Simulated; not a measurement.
# Si4Nb3ZrIr4, r2SCAN: a self-consistent calculation at fixed positions

Program: an electronic-structure code (development build), plane waves with its own PAW datasets. The cell is a crystal's, with a point defect. It was generated, and needn't be a real material.

## Input

Lengths are in Å, energies in eV and positions fractional. Keys for the starting density, mixing and convergence are left out.

```yaml
crystal:
  lattice:
    - [6.586838, -0.117685, 0.020607]
    - [-0.069642, 3.907838, -0.020684]
    - [0.023384, -0.039665, 7.330737]
  atoms:
    - { symbol: Si, position: [0.738268, 0.27152, 0.3716] }
    - { symbol: Si, position: [0.793084, 0.780887, 0.851656] }
    - { symbol: Si, position: [0.238273, 0.250208, 0.135975] }
    - { symbol: Si, position: [0.264983, 0.705049, 0.61694] }
    - { symbol: Nb, position: [0.965598, 0.257903, 0.65913] }
    - { symbol: Nb, position: [0.522643, 0.775783, 0.157486] }
    - { symbol: Nb, position: [0.489137, 0.260063, 0.823183] }
    - { symbol: Zr, position: [0.025208, 0.709378, 0.32418] }
    - { symbol: Ir, position: [0.331827, 0.282717, 0.447173] }
    - { symbol: Ir, position: [0.142825, 0.812868, 0.927712] }
    - { symbol: Ir, position: [0.857477, 0.314463, 0.042054] }
    - { symbol: Ir, position: [0.62295, 0.684819, 0.577301] }
kpoints:
  mp_grid: { grid: [3, 5, 3], shift: [0.5, 0.0, 0.0] }
magnetization:
  spin_polarized: false
scf:
  occupations: { method: fermi_dirac }
  lower_state_search: "off"
hamiltonian:
  pseudopotentials: { kind: paw }
  xc: r2scan
basis:
  ecutwfc: 500
```

## Result

- Free energy: -68245.6816 eV per cell, -5687.1401 eV per atom (its zero depends on the PAW datasets)
- Energy extrapolated to zero smearing: -68245.5922 eV per cell
- Valence electrons: 135
- k-points at the start of the run: 23
- Spin: not polarised

Electrons near each atom are the smooth valence density's integral over a sphere (radii in Å: Si 1.40, Nb 1.40, Zr 1.40, Ir 1.40). The spheres may overlap, only waves up to 11 Å⁻¹ are summed, and the values aren't ionic charges.

| Atom | Electrons |
|---|---|
| Si 1 | 3.86 |
| Si 2 | 4.26 |
| Si 3 | 3.98 |
| Si 4 | 4.47 |
| Nb 5 | 11.37 |
| Nb 6 | 11.14 |
| Nb 7 | 11.25 |
| Zr 8 | 10.19 |
| Ir 9 | 16.47 |
| Ir 10 | 16.27 |
| Ir 11 | 16.24 |
| Ir 12 | 16.42 |

Long-wave Fourier components of the smooth valence density, as its integral over the cell times exp(-iG·r), in electrons:

| h k l | d, Å | Re | Im |
|---|---|---|---|
| 0 0 1 | 7.330 | 0.44 | 5.93 |
| 1 0 0 | 6.584 | -0.06 | -1.13 |
| 1 0 1 | 4.913 | 10.5 | 2.54 |
| 1 0 -1 | 4.883 | 15.4 | 4.32 |
| 0 1 0 | 3.906 | -9.58 | -2.14 |
| 0 0 2 | 3.665 | 16.9 | -1.79 |
| 0 1 -1 | 3.462 | 2.33 | 0.90 |
| 0 1 1 | 3.432 | 13.5 | 4.10 |
| 1 -1 0 | 3.413 | 1.04 | -4.44 |
| 1 1 0 | 3.308 | 2.01 | -9.48 |
| 2 0 0 | 3.292 | 12.0 | -0.98 |
| 1 0 2 | 3.211 | 22.9 | 3.11 |
| 1 0 -2 | 3.194 | -19.2 | -6.31 |
| 1 -1 1 | 3.109 | -23.4 | -3.07 |

This state isn't known to be the ground state.
